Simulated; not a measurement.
# Tl2Br2, a composed functional: a self-consistent calculation at fixed positions

Program: an electronic-structure code (development build), plane waves with its own PAW datasets. The cell is strained, with displaced atoms. It was generated, and needn't be a real material.

## Input

Lengths are in Å, energies in eV and positions fractional. Keys for the starting density, mixing and convergence are left out.

```yaml
crystal:
  lattice:
    - [8.059853, -0.05941, -0.050015]
    - [-0.029705, 4.076891, -0.035594]
    - [-0.025007, -0.035594, 4.00055]
  atoms:
    - { symbol: Tl, position: [0.011955, 0.102505, 0.094562] }
    - { symbol: Tl, position: [0.51699, 0.893025, 0.901153] }
    - { symbol: Br, position: [0.263206, 0.395386, 0.547787] }
    - { symbol: Br, position: [0.755726, 0.579432, 0.471034] }
kpoints:
  mp_grid: { grid: [2, 3, 3], shift: [0, 0, 0] }
magnetization:
  spin_polarized: false
scf:
  occupations: { method: fermi_dirac, width: 0.0133 }
hamiltonian:
  pseudopotentials: { kind: paw }
  xc:
    exchange: pbe
    correlation: pbe
    exx: { coeff: 0.272, omega: 0.217 }
basis:
  ecutwfc: 420
```

## Result

The hybrid ran on the mesh above. Its free energy and density were then corrected to a 3×5×5 mesh, by adding the change that a PBE run showed between the two meshes.

- Free energy: -28469.5025 eV per cell, -7117.3756 eV per atom (its zero depends on the PAW datasets)
- Valence electrons: 40
- k-points at the start of the run: 10
- Spin: not polarised

Electrons near each atom are the smooth valence density's integral over a sphere (radii in Å: Tl 1.40, Br 1.40). The spheres may overlap, only waves up to 11 Å⁻¹ are summed, and the values aren't ionic charges.

| Atom | Electrons |
|---|---|
| Tl 1 | 11.15 |
| Tl 2 | 11.16 |
| Br 3 | 6.10 |
| Br 4 | 6.09 |

Long-wave Fourier components of the smooth valence density, as its integral over the cell times exp(-iG·r), in electrons:

| h k l | d, Å | Re | Im |
|---|---|---|---|
| 1 0 0 | 8.059 | -0.27 | 0.39 |
| 0 1 0 | 4.076 | 6.78 | -0.39 |
| 2 0 0 | 4.029 | 8.71 | -2.13 |
| 0 0 1 | 4.000 | 6.08 | 0.69 |
| 1 -1 0 | 3.659 | 5.50 | 9.62 |
| 1 1 0 | 3.616 | -4.85 | -9.83 |
| 1 0 -1 | 3.601 | -0.70 | 9.43 |
| 1 0 1 | 3.565 | 1.27 | -9.18 |
| 2 -1 0 | 2.887 | 14.4 | -2.80 |
| 0 1 -1 | 2.881 | 16.9 | 0.51 |
| 2 0 -1 | 2.857 | 15.5 | -2.32 |
| 2 1 0 | 2.845 | 15.0 | -1.90 |
| 0 1 1 | 2.830 | 8.80 | 0.20 |
| 2 0 1 | 2.821 | 15.6 | -2.65 |

This state isn't known to be the ground state.
